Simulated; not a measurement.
# TiPd3, PBE: a self-consistent calculation at fixed positions

Program: an electronic-structure code (development build), plane waves with its own PAW datasets. The cell is strained, with displaced atoms. It was generated, and needn't be a real material.

## Input

Lengths are in Å, energies in eV and positions fractional. Keys for the starting density, mixing and convergence are left out.

```yaml
crystal:
  lattice:
    - [3.774048, -0.05697, -0.083092]
    - [-0.05697, 3.772266, -0.032597]
    - [-0.083092, -0.032597, 3.775657]
  atoms:
    - { symbol: Ti, position: [0.951559, 0.996955, 0.027177], spin: 1, spin_axis: [1.0, 0.0, 0.0] }
    - { symbol: Pd, position: [0.995712, 0.525426, 0.426418], spin: 1, spin_axis: [1.0, 0.0, 0.0] }
    - { symbol: Pd, position: [0.523681, 0.986569, 0.561576], spin: 1, spin_axis: [1.0, 0.0, 0.0] }
    - { symbol: Pd, position: [0.554561, 0.510623, 0.057987], spin: 1, spin_axis: [1.0, 0.0, 0.0] }
kpoints:
  mp_grid: { grid: [5, 5, 5], shift: [0.5, 0.0, 0.5] }
magnetization:
  noncollinear: true
  spin_orbit: false
  spin_spiral: { q: [0.0, 0.0, 0.0] }
scf:
  occupations: { method: fermi_dirac }
hamiltonian:
  pseudopotentials: { kind: paw }
  xc: pbe
basis:
  ecutwfc: 420
```

## Result

- Free energy: -23417.1360 eV per cell, -5854.2840 eV per atom (its zero depends on the PAW datasets)
- Energy extrapolated to zero smearing: -23417.1118 eV per cell
- Valence electrons: 66
- k-points at the start of the run: 63
- Spin: spinor wavefunctions, with every site's spin moment under 0.01 μB

Electrons near each atom are the smooth valence density's integral over a sphere (radii in Å: Ti 1.40, Pd 1.40). The spheres may overlap, only waves up to 11 Å⁻¹ are summed, and the values aren't ionic charges.

| Atom | Electrons |
|---|---|
| Ti 1 | 11.59 |
| Pd 2 | 18.11 |
| Pd 3 | 17.74 |
| Pd 4 | 18.13 |

Long-wave Fourier components of the smooth valence density, as its integral over the cell times exp(-iG·r), in electrons:

| h k l | d, Å | Re | Im |
|---|---|---|---|
| 0 0 1 | 3.772 | -3.59 | -7.20 |
| 0 1 0 | 3.771 | -4.86 | 4.38 |
| 1 0 0 | 3.770 | -4.46 | 9.53 |
| 1 0 -1 | 2.728 | -4.03 | 10.0 |
| 1 -1 0 | 2.708 | -4.18 | -0.52 |
| 0 1 -1 | 2.692 | -4.45 | -12.8 |
| 0 1 1 | 2.643 | -3.00 | 9.60 |
| 1 1 0 | 2.626 | -4.94 | 0.03 |
| 1 0 1 | 2.609 | -1.66 | -2.56 |
| 1 -1 -1 | 2.220 | 30.0 | 2.14 |
| 1 1 -1 | 2.201 | 28.1 | 0.12 |
| 1 -1 1 | 2.181 | 25.3 | -4.17 |
| 1 1 1 | 2.112 | 25.5 | -5.71 |
| 0 0 2 | 1.886 | 18.0 | -5.29 |

This state isn't known to be the ground state.
